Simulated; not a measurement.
# Br6Ti2I, PBE: a self-consistent calculation at fixed positions

Program: an electronic-structure code (development build), plane waves with its own PAW datasets. The cell is a crystal's, with a point defect. It was generated, and needn't be a real material.

## Input

Lengths are in Å, energies in eV and positions fractional. Keys for the starting density, mixing and convergence are left out.

```yaml
crystal:
  lattice:
    - [6.782899, -0.032446, -0.004535]
    - [3.358313, 5.820943, -0.001317]
    - [3.358241, 1.928556, 6.572611]
  atoms:
    - { symbol: Br, position: [0.094567, 0.918879, 0.73097] }
    - { symbol: Br, position: [0.93346, 0.073545, 0.25066] }
    - { symbol: Br, position: [0.258291, 0.404603, 0.252623] }
    - { symbol: Br, position: [0.746312, 0.555027, 0.773585] }
    - { symbol: Ti, position: [0.334516, 0.805935, 0.988419] }
    - { symbol: Ti, position: [0.645215, 0.207876, 0.012427] }
    - { symbol: Br, position: [0.572747, 0.715853, 0.255747] }
    - { symbol: Br, position: [0.407025, 0.295987, 0.757646] }
    - { symbol: I, position: [0.948208, 0.496516, 0.015852] }
kpoints:
  mp_grid: { grid: [3, 3, 3], shift: [0.5, 0.0, 0.0] }
magnetization:
  spin_polarized: false
scf:
  occupations: { method: fermi_dirac }
  lower_state_search: "off"
hamiltonian:
  pseudopotentials: { kind: paw }
  xc: pbe
basis:
  ecutwfc: 420
```

## Result

- Free energy: -29212.3622 eV per cell, -3245.8180 eV per atom (its zero depends on the PAW datasets)
- Energy extrapolated to zero smearing: -29212.1298 eV per cell
- Valence electrons: 83
- k-points at the start of the run: 14
- Spin: not polarised

Electrons near each atom are the smooth valence density's integral over a sphere (radii in Å: Br 1.40, Ti 1.40, I 1.40). The spheres may overlap, only waves up to 11 Å⁻¹ are summed, and the values aren't ionic charges.

| Atom | Electrons |
|---|---|
| Br 1 | 6.03 |
| Br 2 | 6.12 |
| Br 3 | 6.10 |
| Br 4 | 6.24 |
| Ti 5 | 10.53 |
| Ti 6 | 10.67 |
| Br 7 | 6.08 |
| Br 8 | 6.03 |
| I 9 | 15.25 |

Long-wave Fourier components of the smooth valence density, as its integral over the cell times exp(-iG·r), in electrons:

| h k l | d, Å | Re | Im |
|---|---|---|---|
| 0 0 1 | 6.574 | 35.8 | -1.61 |
| 1 0 0 | 5.650 | 2.00 | 2.33 |
| 0 1 0 | 5.597 | -10.9 | -1.49 |
| 1 1 1 | 5.593 | -1.63 | -2.74 |
| 1 0 1 | 5.050 | 3.09 | 3.41 |
| 1 1 0 | 5.032 | 2.37 | -5.53 |
| 0 1 1 | 5.023 | -10.1 | -0.54 |
| 1 0 -1 | 3.788 | 0.13 | 5.00 |
| 0 1 -1 | 3.767 | -7.06 | -1.27 |
| 1 1 2 | 3.761 | -1.22 | -2.34 |
| 2 1 1 | 3.391 | -13.8 | -7.32 |
| 1 -1 0 | 3.391 | -13.6 | -5.49 |
| 1 2 1 | 3.360 | 17.5 | 1.82 |
| 0 0 2 | 3.287 | 6.39 | -1.35 |

This state isn't known to be the ground state.
